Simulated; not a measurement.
# BaRu2Mn2, a composed functional: a self-consistent calculation at fixed positions

Program: an electronic-structure code (development build), plane waves with its own PAW datasets. The cell is a known structure type with other elements put in, at an estimated volume. It was generated, and needn't be a real material.

## Input

Lengths are in Å, energies in eV and positions fractional. Keys for the starting density, mixing and convergence are left out.

```yaml
crystal:
  lattice:
    - [0.0, 3.986225, 0.0]
    - [3.986225, 0.0, 0.0]
    - [1.993113, 1.993113, -6.448364]
  atoms:
    - { symbol: Ba, position: [0.0, 0.0, 0.0] }
    - { symbol: Ru, position: [0.357, 0.357, 0.286] }
    - { symbol: Ru, position: [0.643, 0.643, 0.714] }
    - { symbol: Mn, position: [0.75, 0.25, 0.5] }
    - { symbol: Mn, position: [0.25, 0.75, 0.5] }
kpoints:
  mp_grid: { grid: [5, 5, 3], shift: [0.0, 0.0, 0.0] }
magnetization:
  spin_polarized: false
scf:
  occupations: { method: fermi_dirac }
  lower_state_search: "off"
hamiltonian:
  pseudopotentials: { kind: paw }
  xc: { exchange: pbe, correlation: pbe }
basis:
  ecutwfc: 420
```

## Result

- Free energy: -25501.5439 eV per cell, -5100.3088 eV per atom (its zero depends on the PAW datasets)
- Energy extrapolated to zero smearing: -25501.3728 eV per cell
- Valence electrons: 72
- k-points at the start of the run: 24
- Spin: not polarised

Electrons near each atom are the smooth valence density's integral over a sphere (radii in Å: Ba 1.40, Ru 1.40, Mn 1.40). The spheres may overlap, only waves up to 11 Å⁻¹ are summed, and the values aren't ionic charges.

| Atom | Electrons |
|---|---|
| Ba 1 | 7.42 |
| Ru 2 | 15.18 |
| Ru 3 | 15.18 |
| Mn 4 | 14.77 |
| Mn 5 | 14.77 |

Long-wave Fourier components of the smooth valence density, as its integral over the cell times exp(-iG·r), in electrons:

| h k l | d, Å | Re | Im |
|---|---|---|---|
| 0 0 1 | 6.448 | -26.2 | 0.00 |
| 0 1 0 | 3.808 | -9.45 | 0.00 |
| 0 1 1 | 3.808 | -9.45 | 0.00 |
| 1 0 0 | 3.808 | -9.45 | 0.00 |
| 1 0 1 | 3.808 | -9.45 | 0.00 |
| 0 0 2 | 3.224 | 7.07 | 0.00 |
| 0 1 -1 | 2.923 | 20.2 | 0.00 |
| 0 1 2 | 2.923 | 20.2 | 0.00 |
| 1 0 2 | 2.923 | 20.2 | 0.00 |
| 1 0 -1 | 2.923 | 20.2 | 0.00 |
| 1 1 1 | 2.819 | 1.27 | 0.00 |
| 1 -1 0 | 2.819 | 1.27 | 0.00 |
| 1 1 0 | 2.583 | 17.4 | 0.00 |
| 1 -1 1 | 2.583 | 17.4 | 0.00 |

This state isn't known to be the ground state.
